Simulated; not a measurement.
# Bi2VF4Lu, LDA with spin-orbit coupling: a self-consistent calculation at fixed positions

Program: an electronic-structure code (development build), plane waves with its own PAW datasets. The cell is a known structure type with other elements put in, then strained and with its atoms displaced. It was generated, and needn't be a real material.

## Input

Lengths are in Å, energies in eV and positions fractional. Keys for the starting density, mixing and convergence are left out.

```yaml
crystal:
  lattice:
    - [3.747283, -0.046772, 0.026277]
    - [-0.046772, 3.673337, -0.060773]
    - [0.064782, -0.149825, 9.535584]
  atoms:
    - { symbol: Bi, position: [0.491383, 0.503797, 0.745378] }
    - { symbol: Bi, position: [0.50398, 0.491536, 0.255283] }
    - { symbol: V, position: [0.993239, 0.002809, 0.495731], spin: 2, spin_axis: [0.06383, 0.90813, 0.4138] }
    - { symbol: F, position: [0.4973, 0.024401, 0.85983] }
    - { symbol: F, position: [0.996496, 0.499154, 0.867103] }
    - { symbol: F, position: [0.503976, 0.007003, 0.137896] }
    - { symbol: F, position: [0.983911, 0.51747, 0.137678] }
    - { symbol: Lu, position: [0.984822, 0.011081, 0.996021] }
kpoints:
  mp_grid: { grid: [5, 5, 2], shift: [0.0, 0.5, 0.5] }
magnetization:
  noncollinear: true
  spin_orbit: true
scf:
  occupations: { method: gaussian, width: 0.0242 }
hamiltonian:
  pseudopotentials: { kind: paw_fr }
  xc: lda
basis:
  ecutwfc: 420
```

## Result

- Free energy: -44792.2578 eV per cell, -5599.0322 eV per atom (its zero depends on the PAW datasets)
- Energy extrapolated to zero smearing: -44792.2570 eV per cell
- Valence electrons: 96
- k-points at the start of the run: 50
- Spin: spinor wavefunctions
- Total spin moment of the cell: about (2.0, 2.7, 0.6) μB

Electrons near each atom are the smooth valence density's integral over a sphere (radii in Å: Bi 1.40, V 1.40, F 0.96, Lu 1.40). The spheres may overlap, only waves up to 11 Å⁻¹ are summed, and the values aren't ionic charges. The spin moments are the program's own, under a smooth weight round each atom that overlaps its neighbours', so an atom can show some of a neighbour's spin and they needn't add up to the total.

| Atom | Electrons | Spin moment (x, y, z), μB |
|---|---|---|
| Bi 1 | 13.09 | 0.00, -0.01, 0.00 |
| Bi 2 | 13.10 | 0.01, 0.00, 0.00 |
| V 3 | 11.59 | 1.43, 2.09, 0.43 |
| F 4 | 6.83 | -0.01, -0.02, 0.00 |
| F 5 | 6.83 | -0.01, -0.02, 0.00 |
| F 6 | 6.82 | 0.00, -0.01, 0.00 |
| F 7 | 6.82 | 0.00, -0.01, 0.00 |
| Lu 8 | 23.08 | -0.01, -0.04, -0.01 |

Long-wave Fourier components of the smooth valence density, as its integral over the cell times exp(-iG·r), in electrons:

| h k l | d, Å | Re | Im |
|---|---|---|---|
| 0 0 1 | 9.531 | 28.2 | 0.19 |
| 0 0 2 | 4.766 | 5.18 | 1.72 |
| 1 0 0 | 3.746 | 9.18 | 2.72 |
| 0 1 0 | 3.671 | 9.20 | -2.29 |
| 1 0 1 | 3.502 | 11.3 | 1.96 |
| 1 0 -1 | 3.471 | 8.80 | 1.78 |
| 0 1 -1 | 3.463 | 9.29 | -1.71 |
| 0 1 1 | 3.390 | 9.84 | -1.12 |
| 0 0 3 | 3.177 | -7.82 | 0.83 |
| 1 0 2 | 2.964 | 41.7 | 3.43 |
| 0 1 -2 | 2.954 | 38.9 | -2.10 |
| 1 0 -2 | 2.926 | 40.3 | 0.80 |
| 0 1 2 | 2.864 | 40.4 | 0.04 |
| 1 -1 0 | 2.655 | 17.0 | 1.02 |

This state isn't known to be the ground state.
